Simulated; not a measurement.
# I6Cs2Pt, PBE: a self-consistent calculation at fixed positions

Program: an electronic-structure code (development build), plane waves with its own PAW datasets. The cell is disordered. It was generated, and needn't be a real material.

## Input

Lengths are in Å, energies in eV and positions fractional. Keys for the starting density, mixing and convergence are left out.

```yaml
crystal:
  lattice:
    - [7.21653, -1.711396, -0.739943]
    - [-0.897018, 7.440501, 0.371167]
    - [-0.34863, 1.384732, 7.619726]
  atoms:
    - { symbol: I, position: [0.620678, 0.227732, 0.129331] }
    - { symbol: I, position: [0.215035, 0.235926, 0.197433] }
    - { symbol: I, position: [0.898115, 0.217544, 0.861033] }
    - { symbol: I, position: [0.574066, 0.836695, 0.008486] }
    - { symbol: I, position: [0.677805, 0.539646, 0.365968] }
    - { symbol: I, position: [0.800679, 0.975953, 0.545377] }
    - { symbol: Cs, position: [0.032452, 0.712636, 0.017913] }
    - { symbol: Cs, position: [0.293987, 0.597605, 0.592041] }
    - { symbol: Pt, position: [0.350264, 0.095717, 0.680908] }
kpoints:
  mp_grid: { grid: [3, 3, 3], shift: [0.5, 0.0, 0.5] }
magnetization:
  spin_polarized: false
scf:
  occupations: { method: fermi_dirac }
  lower_state_search: "off"
hamiltonian:
  pseudopotentials: { kind: paw }
  xc: pbe
basis:
  ecutwfc: 420
```

## Result

- Free energy: -68941.7552 eV per cell, -7660.1950 eV per atom (its zero depends on the PAW datasets)
- Energy extrapolated to zero smearing: -68941.6086 eV per cell
- Valence electrons: 138
- k-points at the start of the run: 14
- Spin: not polarised

Electrons near each atom are the smooth valence density's integral over a sphere (radii in Å: I 1.40, Cs 1.40, Pt 1.40). The spheres may overlap, only waves up to 11 Å⁻¹ are summed, and the values aren't ionic charges.

| Atom | Electrons |
|---|---|
| I 1 | 14.97 |
| I 2 | 15.00 |
| I 3 | 15.01 |
| I 4 | 15.03 |
| I 5 | 15.00 |
| I 6 | 14.99 |
| Cs 7 | 6.69 |
| Cs 8 | 6.68 |
| Pt 9 | 16.54 |

Long-wave Fourier components of the smooth valence density, as the integral over the cell of the density times exp(-iG·r), in electrons:

| h k l | d, Å | Re | Im |
|---|---|---|---|
| 0 0 1 | 7.495 | 9.96 | -3.76 |
| 1 0 0 | 6.943 | -15.7 | 18.3 |
| 0 1 0 | 6.916 | 20.9 | -24.4 |
| 1 -1 0 | 5.943 | 6.60 | 7.05 |
| 0 1 1 | 5.618 | 0.34 | 13.7 |
| 1 0 -1 | 5.403 | -8.30 | -8.68 |
| 1 -1 -1 | 5.359 | -5.76 | 24.1 |
| 1 0 1 | 4.832 | 6.72 | 10.8 |
| 0 1 -1 | 4.677 | 7.01 | -29.6 |
| 1 1 0 | 4.265 | -10.8 | -5.35 |
| 1 -1 1 | 4.173 | -31.8 | -6.07 |
| 1 1 1 | 3.778 | -4.39 | -3.03 |
| 0 0 2 | 3.748 | 6.01 | -18.1 |
| 1 1 -1 | 3.639 | -4.72 | -8.13 |

This state isn't known to be the ground state.
